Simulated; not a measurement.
# Zr2Se2Ge2, PBE: a self-consistent calculation at fixed positions

Program: an electronic-structure code (development build), plane waves with its own PAW datasets. The cell is strained, with displaced atoms. It was generated, and needn't be a real material.

## Input

Lengths are in Å, energies in eV and positions fractional. Keys for the starting density, mixing and convergence are left out.

```yaml
crystal:
  lattice:
    - [3.735, -0.004692, -0.112168]
    - [-0.004692, 3.659152, -0.051303]
    - [-0.250334, -0.114498, 8.165034]
  atoms:
    - { symbol: Zr, position: [0.985523, 0.482833, 0.2352] }
    - { symbol: Zr, position: [0.480414, 0.022188, 0.758845] }
    - { symbol: Se, position: [0.048468, 0.479011, 0.613897] }
    - { symbol: Se, position: [0.536103, 0.005299, 0.361338] }
    - { symbol: Ge, position: [0.062433, 0.965322, 0.987641] }
    - { symbol: Ge, position: [0.556649, 0.55804, 0.010079] }
kpoints:
  mp_grid: { grid: [5, 5, 3], shift: [0.5, 0.0, 0.0] }
magnetization:
  spin_polarized: false
scf:
  occupations: { method: fermi_dirac }
  lower_state_search: "off"
hamiltonian:
  pseudopotentials: { kind: paw }
  xc: pbe
basis:
  ecutwfc: 420
```

## Result

- Free energy: -27899.9628 eV per cell, -4649.9938 eV per atom (its zero depends on the PAW datasets)
- Energy extrapolated to zero smearing: -27899.9490 eV per cell
- Valence electrons: 84
- k-points at the start of the run: 38
- Spin: not polarised

Electrons near each atom are the smooth valence density's integral over a sphere (radii in Å: Zr 1.40, Se 1.40, Ge 1.40). The spheres may overlap, only waves up to 11 Å⁻¹ are summed, and the values aren't ionic charges.

| Atom | Electrons |
|---|---|
| Zr 1 | 10.23 |
| Zr 2 | 10.18 |
| Se 3 | 15.12 |
| Se 4 | 15.14 |
| Ge 5 | 13.47 |
| Ge 6 | 13.54 |

Long-wave Fourier components of the smooth valence density, as its integral over the cell times exp(-iG·r), in electrons:

| h k l | d, Å | Re | Im |
|---|---|---|---|
| 0 0 1 | 8.151 | 6.83 | -1.42 |
| 0 0 2 | 4.076 | 6.22 | -0.34 |
| 1 0 0 | 3.730 | -0.35 | -1.53 |
| 0 1 0 | 3.658 | 0.50 | 2.34 |
| 1 0 -1 | 3.472 | -7.46 | -3.35 |
| 0 1 -1 | 3.373 | 0.41 | 9.07 |
| 1 0 1 | 3.316 | 5.33 | 4.81 |
| 0 1 1 | 3.303 | 2.35 | 5.11 |
| 1 0 -2 | 2.839 | 7.30 | 18.4 |
| 0 1 -2 | 2.761 | -1.92 | -18.0 |
| 0 0 3 | 2.717 | 29.6 | 3.65 |
| 0 1 2 | 2.685 | -3.72 | 30.2 |
| 1 0 2 | 2.672 | -1.22 | -19.3 |
| 1 -1 0 | 2.617 | -12.1 | -0.23 |

This state isn't known to be the ground state.
